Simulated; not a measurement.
# Si2CeIr2, a composed functional: a self-consistent calculation at fixed positions

Program: an electronic-structure code (development build), plane waves with its own PAW datasets. The cell is a known structure type with other elements put in, at an estimated volume. It was generated, and needn't be a real material.

## Input

Lengths are in Å, energies in eV and positions fractional. Keys for the starting density, mixing and convergence are left out.

```yaml
crystal:
  lattice:
    - [0.0, 4.284407, 0.0]
    - [4.284407, 0.0, 0.0]
    - [2.142204, 2.142204, -5.015876]
  atoms:
    - { symbol: Si, position: [0.375, 0.375, 0.25] }
    - { symbol: Si, position: [0.625, 0.625, 0.75] }
    - { symbol: Ce, position: [0.0, 0.0, 0.0] }
    - { symbol: Ir, position: [0.75, 0.25, 0.5] }
    - { symbol: Ir, position: [0.25, 0.75, 0.5] }
kpoints:
  mp_grid: { grid: [5, 5, 4], shift: [0.5, 0.5, 0.0] }
magnetization:
  spin_polarized: false
scf:
  occupations: { method: fermi_dirac }
  lower_state_search: "off"
hamiltonian:
  pseudopotentials: { kind: paw }
  xc:
    exchange: { pbe: { weight: 1.0, kappa: 0.461, mu: 0.2333 } }
    correlation: pbe
basis:
  ecutwfc: 420
```

## Result

- Free energy: -31719.3567 eV per cell, -6343.8713 eV per atom (its zero depends on the PAW datasets)
- Energy extrapolated to zero smearing: -31719.2381 eV per cell
- Valence electrons: 54
- k-points at the start of the run: 33
- Spin: not polarised

Electrons near each atom are the smooth valence density's integral over a sphere (radii in Å: Si 1.40, Ce 1.40, Ir 1.40). The spheres may overlap, only waves up to 11 Å⁻¹ are summed, and the values aren't ionic charges.

| Atom | Electrons |
|---|---|
| Si 1 | 3.72 |
| Si 2 | 3.72 |
| Ce 3 | 9.27 |
| Ir 4 | 16.04 |
| Ir 5 | 16.04 |

Long-wave Fourier components of the smooth valence density, as its integral over the cell times exp(-iG·r), in electrons:

| h k l | d, Å | Re | Im |
|---|---|---|---|
| 0 0 1 | 5.016 | -19.5 | 0.00 |
| 0 1 0 | 3.940 | 3.92 | 0.00 |
| 0 1 1 | 3.940 | 3.92 | 0.00 |
| 1 0 0 | 3.940 | 3.92 | 0.00 |
| 1 0 1 | 3.940 | 3.92 | 0.00 |
| 1 1 1 | 3.030 | -13.4 | 0.00 |
| 1 -1 0 | 3.030 | -13.4 | 0.00 |
| 0 1 2 | 2.636 | 4.48 | 0.00 |
| 0 1 -1 | 2.636 | 4.48 | 0.00 |
| 1 0 2 | 2.636 | 4.48 | 0.00 |
| 1 0 -1 | 2.636 | 4.48 | 0.00 |
| 1 1 0 | 2.593 | 20.2 | 0.00 |
| 1 1 2 | 2.593 | 20.2 | 0.00 |
| 1 -1 1 | 2.593 | 20.2 | 0.00 |

This state isn't known to be the ground state.
